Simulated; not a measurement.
# IrRb2F6, PBE: a self-consistent calculation at fixed positions

Program: an electronic-structure code (development build), plane waves with its own PAW datasets. The cell is strained, with displaced atoms. It was generated, and needn't be a real material.

## Input

Lengths are in Å, energies in eV and positions fractional. Keys for the starting density, mixing and convergence are left out.

```yaml
crystal:
  lattice:
    - [3.074435, 5.285125, 0.148026]
    - [-2.905775, 5.187749, 0.115365]
    - [0.026219, 0.122074, 4.734567]
  atoms:
    - { symbol: Ir, position: [0.015786, 0.961877, 0.515081] }
    - { symbol: Rb, position: [0.669198, 0.667981, 0.204698] }
    - { symbol: Rb, position: [0.304658, 0.347121, 0.775622] }
    - { symbol: F, position: [0.158533, 0.160017, 0.306565] }
    - { symbol: F, position: [0.705966, 0.119779, 0.316305] }
    - { symbol: F, position: [0.185909, 0.659469, 0.290812] }
    - { symbol: F, position: [0.32416, 0.835403, 0.685905] }
    - { symbol: F, position: [0.83951, 0.839183, 0.751782] }
    - { symbol: F, position: [0.844779, 0.322077, 0.697474] }
kpoints:
  mp_grid: { grid: [4, 4, 4], shift: [0.0, 0.0, 0.0] }
magnetization:
  spin_polarized: false
scf:
  occupations: { method: fermi_dirac }
  lower_state_search: "off"
hamiltonian:
  pseudopotentials: { kind: paw }
  xc: pbe
basis:
  ecutwfc: 420
```

## Result

- Free energy: -23322.4606 eV per cell, -2591.3845 eV per atom (its zero depends on the PAW datasets)
- Energy extrapolated to zero smearing: -23322.3311 eV per cell
- Valence electrons: 77
- k-points at the start of the run: 36
- Spin: not polarised

Electrons near each atom are the smooth valence density's integral over a sphere (radii in Å: Ir 1.40, Rb 1.40, F 0.96). The spheres may overlap, only waves up to 11 Å⁻¹ are summed, and the values aren't ionic charges.

| Atom | Electrons |
|---|---|
| Ir 1 | 16.74 |
| Rb 2 | 7.46 |
| Rb 3 | 7.46 |
| F 4 | 6.70 |
| F 5 | 6.73 |
| F 6 | 6.74 |
| F 7 | 6.77 |
| F 8 | 6.75 |
| F 9 | 6.68 |

Long-wave Fourier components of the smooth valence density, as its integral over the cell times exp(-iG·r), in electrons:

| h k l | d, Å | Re | Im |
|---|---|---|---|
| 1 0 0 | 5.263 | 16.7 | -1.89 |
| 1 1 0 | 5.229 | 14.1 | 1.59 |
| 0 1 0 | 5.120 | 14.8 | 4.26 |
| 0 0 1 | 4.730 | -21.2 | 1.70 |
| 1 1 1 | 3.600 | -15.4 | 0.55 |
| 1 0 1 | 3.579 | -13.5 | 4.76 |
| 0 1 1 | 3.503 | -14.3 | -0.01 |
| 1 0 -1 | 3.460 | -12.2 | 1.11 |
| 0 1 -1 | 3.446 | -13.6 | -0.27 |
| 1 1 -1 | 3.423 | -15.4 | -0.37 |
| 2 1 0 | 3.054 | 7.34 | 0.29 |
| 1 -1 0 | 2.989 | 7.29 | 1.98 |
| 1 2 0 | 2.970 | 6.02 | 5.16 |
| 2 0 0 | 2.631 | -13.1 | -0.04 |

This state isn't known to be the ground state.
